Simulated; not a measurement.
# Ru2USi2, a composed functional +U: a self-consistent calculation at fixed positions

Program: an electronic-structure code (development build), plane waves with its own PAW datasets. The cell matches entry 1538774 of the Crystallography Open Database, at 1.016 times its volume per atom.

## Input

Lengths are in Å, energies in eV and positions fractional. Keys for the starting density, mixing and convergence are left out.

```yaml
crystal:
  lattice:
    - [-2.07315281, 2.07315281, 4.81691324]
    - [2.07315281, -2.07315281, 4.81691324]
    - [2.07315281, 2.07315281, -4.81691324]
  atoms:
    - { symbol: Ru, position: [0.75, 0.25, 0.5] }
    - { symbol: Ru, position: [0.25, 0.75, 0.5] }
    - { symbol: U, position: [0.0, 0.0, 0.0] }
    - { symbol: Si, position: [0.371, 0.371, 0.0] }
    - { symbol: Si, position: [0.629, 0.629, 0.0] }
kpoints:
  mp_grid: { grid: [5, 5, 6], shift: [0.5, 0.5, 0.5] }
magnetization:
  spin_polarized: false
scf:
  occupations: { method: fermi_dirac }
hamiltonian:
  pseudopotentials: { kind: paw }
  xc: { exchange: pbe, correlation: vwn5 }
  hubbard:
    projectors: all-electron-ortho-atomic
    sites: [{ species: U, l: f, u_eff: 4.26 }]
basis:
  ecutwfc: 420
```

## Result

- Free energy: -27356.3859 eV per cell, -5471.2772 eV per atom (its zero depends on the PAW datasets)
- Energy extrapolated to zero smearing: -27356.3509 eV per cell
- Valence electrons: 54
- k-points at the start of the run: 75 (the crystal's symmetry wasn't imposed)
- Spin: not polarised

Electrons near each atom are the smooth valence density's integral over a sphere (radii in Å: Ru 1.40, U 1.40, Si 1.40). The spheres may overlap, only waves up to 11 Å⁻¹ are summed, and the values aren't ionic charges.

| Atom | Electrons |
|---|---|
| Ru 1 | 15.57 |
| Ru 2 | 15.57 |
| U 3 | 10.76 |
| Si 4 | 4.07 |
| Si 5 | 4.07 |

Eigenvalues of the Hubbard occupation matrices (for one spin):

- U 3 5f: 0.03 0.03 0.04 0.04 0.07 0.09 0.98

Long-wave Fourier components of the smooth valence density, as the integral over the cell of the density times exp(-iG·r), in electrons:

| h k l | d, Å | Re | Im |
|---|---|---|---|
| 1 1 -1 | 4.817 | -17.0 | 0.00 |
| 0 1 0 | 3.808 | 4.93 | 0.00 |
| 0 1 -1 | 3.808 | 4.95 | 0.00 |
| 1 0 0 | 3.808 | 4.94 | 0.00 |
| 1 0 -1 | 3.808 | 4.93 | 0.00 |
| 1 -1 0 | 2.932 | -11.8 | 0.00 |
| 0 0 1 | 2.932 | -11.8 | 0.00 |
| 1 2 -2 | 2.539 | 4.91 | 0.00 |
| 1 2 -1 | 2.539 | 4.85 | 0.00 |
| 2 1 -2 | 2.539 | 4.85 | 0.00 |
| 2 1 -1 | 2.539 | 4.91 | 0.00 |
| 0 2 -1 | 2.504 | 19.7 | 0.00 |
| 1 1 0 | 2.504 | 19.8 | 0.00 |
| 1 1 -2 | 2.504 | 19.8 | 0.00 |

This state isn't known to be the ground state.
